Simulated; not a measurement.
# S3CdAl2, r2SCAN: a self-consistent calculation at fixed positions

Program: an electronic-structure code (development build), plane waves with its own PAW datasets. The cell is a crystal's, with a point defect. It was generated, and needn't be a real material.

## Input

Lengths are in Å, energies in eV and positions fractional. Keys for the starting density, mixing and convergence are left out.

```yaml
crystal:
  lattice:
    - [0.009321, 5.720372, 0.051978]
    - [5.757919, 0.009321, 0.093998]
    - [2.796447, 2.816642, -5.200876]
  atoms:
    - { symbol: S, position: [0.354317, 0.378091, 0.741961] }
    - { symbol: S, position: [0.617584, 0.109026, 0.269285] }
    - { symbol: S, position: [0.885142, 0.894309, 0.71774] }
    - { symbol: Cd, position: [0.491524, 0.503046, 0.986225] }
    - { symbol: Al, position: [0.753862, 0.249522, 0.507438] }
    - { symbol: Al, position: [0.00189, 0.997544, 0.999589] }
kpoints:
  mp_grid: { grid: [4, 4, 4], shift: [0.5, 0.5, 0.5] }
magnetization:
  spin_polarized: false
scf:
  occupations: { method: fermi_dirac, width: 0.0488 }
  lower_state_search: "off"
hamiltonian:
  pseudopotentials: { kind: paw }
  xc: r2scan
basis:
  ecutwfc: 500
```

## Result

- Free energy: -12069.3333 eV per cell, -2011.5555 eV per atom (its zero depends on the PAW datasets)
- Energy extrapolated to zero smearing: -12069.3333 eV per cell
- Valence electrons: 44
- k-points at the start of the run: 32
- Spin: not polarised

Electrons near each atom are the smooth valence density's integral over a sphere (radii in Å: S 1.32, Cd 1.40, Al 1.40). The spheres may overlap, only waves up to 11 Å⁻¹ are summed, and the values aren't ionic charges.

| Atom | Electrons |
|---|---|
| S 1 | 5.36 |
| S 2 | 5.31 |
| S 3 | 5.34 |
| Cd 4 | 18.68 |
| Al 5 | 1.93 |
| Al 6 | 1.78 |

Long-wave Fourier components of the smooth valence density, as its integral over the cell times exp(-iG·r), in electrons:

| h k l | d, Å | Re | Im |
|---|---|---|---|
| 0 0 1 | 5.271 | 15.4 | 6.01 |
| 0 1 0 | 5.123 | -11.7 | -4.33 |
| 1 0 0 | 5.066 | -18.1 | 3.01 |
| 1 0 1 | 4.990 | -11.8 | -0.79 |
| 0 1 1 | 4.983 | -18.7 | -2.92 |
| 1 1 1 | 4.063 | 11.7 | 1.40 |
| 1 -1 0 | 4.051 | 19.3 | 2.10 |
| 1 1 0 | 3.275 | 15.1 | 9.63 |
| 1 -1 1 | 3.228 | 14.0 | 11.0 |
| 1 -1 -1 | 3.196 | 15.2 | -9.14 |
| 1 1 2 | 3.163 | 15.6 | -5.80 |
| 0 1 -1 | 3.044 | -12.3 | 3.54 |
| 1 0 -1 | 3.019 | -15.4 | -2.52 |
| 1 0 2 | 2.970 | -10.9 | -5.05 |

This state isn't known to be the ground state.
